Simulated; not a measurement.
# CRh2B2Y, r2SCAN: a self-consistent calculation at fixed positions

Program: an electronic-structure code (development build), plane waves with its own PAW datasets. The cell is a known structure type with other elements put in, then strained and with its atoms displaced. It was generated, and needn't be a real material.

## Input

Lengths are in Å, energies in eV and positions fractional. Keys for the starting density, mixing and convergence are left out.

```yaml
crystal:
  lattice:
    - [-0.008922, 3.818438, 0.045219]
    - [3.876682, -0.008922, 0.061232]
    - [1.852812, 1.844889, -5.126217]
  atoms:
    - { symbol: C, position: [0.987011, 0.01759, 0.987851] }
    - { symbol: Rh, position: [0.709498, 0.201908, 0.510907] }
    - { symbol: Rh, position: [0.23477, 0.741468, 0.51523] }
    - { symbol: B, position: [0.162915, 0.159089, 0.698791] }
    - { symbol: B, position: [0.849472, 0.831647, 0.299235] }
    - { symbol: "Y", position: [0.496722, 0.50747, 0.963949] }
kpoints:
  mp_grid: { grid: [5, 5, 4], shift: [0.0, 0.0, 0.0] }
magnetization:
  spin_polarized: false
scf:
  occupations: { method: methfessel_paxton, width: 0.0281 }
  lower_state_search: "off"
hamiltonian:
  pseudopotentials: { kind: paw }
  xc: r2scan
basis:
  ecutwfc: 500
```

## Result

- Free energy: -17258.2692 eV per cell, -2876.3782 eV per atom (its zero depends on the PAW datasets)
- Energy extrapolated to zero smearing: -17258.2691 eV per cell
- Valence electrons: 55
- k-points at the start of the run: 51
- Spin: not polarised

Electrons near each atom are the smooth valence density's integral over a sphere (radii in Å: C 1.06, Rh 1.40, B 1.15, Y 1.40). The spheres may overlap, only waves up to 11 Å⁻¹ are summed, and the values aren't ionic charges.

| Atom | Electrons |
|---|---|
| C 1 | 4.03 |
| Rh 2 | 16.75 |
| Rh 3 | 16.72 |
| B 4 | 3.56 |
| B 5 | 3.12 |
| Y 6 | 8.78 |

Long-wave Fourier components of the smooth valence density, as its integral over the cell times exp(-iG·r), in electrons:

| h k l | d, Å | Re | Im |
|---|---|---|---|
| 0 0 1 | 5.176 | -18.9 | 4.49 |
| 0 1 0 | 3.667 | 1.34 | 0.56 |
| 1 0 0 | 3.610 | -3.48 | -0.33 |
| 0 1 1 | 3.592 | -4.41 | -1.45 |
| 1 0 1 | 3.555 | 1.16 | -0.92 |
| 1 -1 0 | 2.727 | -10.6 | 0.62 |
| 1 1 1 | 2.713 | -9.49 | -4.18 |
| 0 1 -1 | 2.619 | -6.28 | 0.19 |
| 1 0 -1 | 2.591 | -3.02 | 1.29 |
| 0 0 2 | 2.588 | 22.5 | -0.89 |
| 0 1 2 | 2.538 | -0.97 | -1.63 |
| 1 0 2 | 2.531 | -5.60 | -1.40 |
| 1 1 0 | 2.442 | 21.1 | 5.78 |
| 1 -1 1 | 2.418 | 22.1 | 0.24 |

This state isn't known to be the ground state.
